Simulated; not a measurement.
# Ge8Li8, PBE: a self-consistent calculation at fixed positions

Program: an electronic-structure code (development build), plane waves with its own PAW datasets. The cell is strained, with displaced atoms. It was generated, and needn't be a real material.

## Input

Lengths are in Å, energies in eV and positions fractional. Keys for the starting density, mixing and convergence are left out.

```yaml
crystal:
  lattice:
    - [0.103146, 0.118027, 5.947212]
    - [4.821094, -4.85773, 2.961046]
    - [4.862194, 5.001976, -2.786925]
  atoms:
    - { symbol: Ge, position: [0.5273, 0.149143, 0.071668] }
    - { symbol: Ge, position: [0.214753, 0.448445, 0.197611] }
    - { symbol: Ge, position: [0.155631, 0.358858, 0.486016] }
    - { symbol: Ge, position: [0.996606, 0.045204, 0.355103] }
    - { symbol: Ge, position: [0.448908, 0.844742, 0.90124] }
    - { symbol: Ge, position: [0.749302, 0.546982, 0.81896] }
    - { symbol: Ge, position: [0.860137, 0.640444, 0.558806] }
    - { symbol: Ge, position: [0.043521, 0.918939, 0.644046] }
    - { symbol: Li, position: [0.934187, 0.182799, 0.925971] }
    - { symbol: Li, position: [0.659706, 0.567908, 0.220738] }
    - { symbol: Li, position: [0.693589, 0.316577, 0.561201] }
    - { symbol: Li, position: [0.581127, 0.925029, 0.310758] }
    - { symbol: Li, position: [0.011172, 0.792962, 0.014691] }
    - { symbol: Li, position: [0.342683, 0.439545, 0.82158] }
    - { symbol: Li, position: [0.336191, 0.676831, 0.442921] }
    - { symbol: Li, position: [0.472909, 0.060356, 0.698386] }
kpoints:
  mp_grid: { grid: [4, 3, 3], shift: [0.0, 0.5, 0.0] }
magnetization:
  spin_polarized: false
scf:
  occupations: { method: fermi_dirac }
  lower_state_search: "off"
hamiltonian:
  pseudopotentials: { kind: paw }
  xc: pbe
basis:
  ecutwfc: 420
```

## Result

- Free energy: -35999.6679 eV per cell, -2249.9792 eV per atom (its zero depends on the PAW datasets)
- Energy extrapolated to zero smearing: -35999.6118 eV per cell
- Valence electrons: 136
- k-points at the start of the run: 19
- Spin: not polarised

Electrons near each atom are the smooth valence density's integral over a sphere (radii in Å: Ge 1.40, Li 1.40). The spheres may overlap, only waves up to 11 Å⁻¹ are summed, and the values aren't ionic charges.

| Atom | Electrons |
|---|---|
| Ge 1 | 12.91 |
| Ge 2 | 12.89 |
| Ge 3 | 13.08 |
| Ge 4 | 12.88 |
| Ge 5 | 13.11 |
| Ge 6 | 13.00 |
| Ge 7 | 13.16 |
| Ge 8 | 13.09 |
| Li 9 | 2.60 |
| Li 10 | 2.65 |
| Li 11 | 2.77 |
| Li 12 | 2.72 |
| Li 13 | 2.55 |
| Li 14 | 2.73 |
| Li 15 | 2.84 |
| Li 16 | 2.76 |

Long-wave Fourier components of the smooth valence density, as its integral over the cell times exp(-iG·r), in electrons:

| h k l | d, Å | Re | Im |
|---|---|---|---|
| 0 0 1 | 7.043 | -9.22 | 5.72 |
| 0 1 0 | 6.847 | -2.92 | 2.97 |
| 1 0 0 | 5.193 | 12.9 | -3.45 |
| 1 1 0 | 5.142 | -15.6 | -0.36 |
| 1 1 -1 | 5.018 | -25.4 | -1.47 |
| 1 0 -1 | 4.987 | -23.3 | 4.48 |
| 0 1 -1 | 4.984 | 26.8 | -0.15 |
| 0 1 1 | 4.838 | -16.6 | -2.42 |
| 1 0 1 | 3.670 | -52.0 | 1.13 |
| 1 1 1 | 3.622 | 18.5 | 0.07 |
| 1 -1 0 | 3.558 | 9.17 | -4.06 |
| 0 0 2 | 3.522 | 7.67 | 0.22 |
| 1 2 0 | 3.509 | 49.8 | 3.89 |
| 1 2 -1 | 3.495 | -0.28 | 1.23 |

This state isn't known to be the ground state.
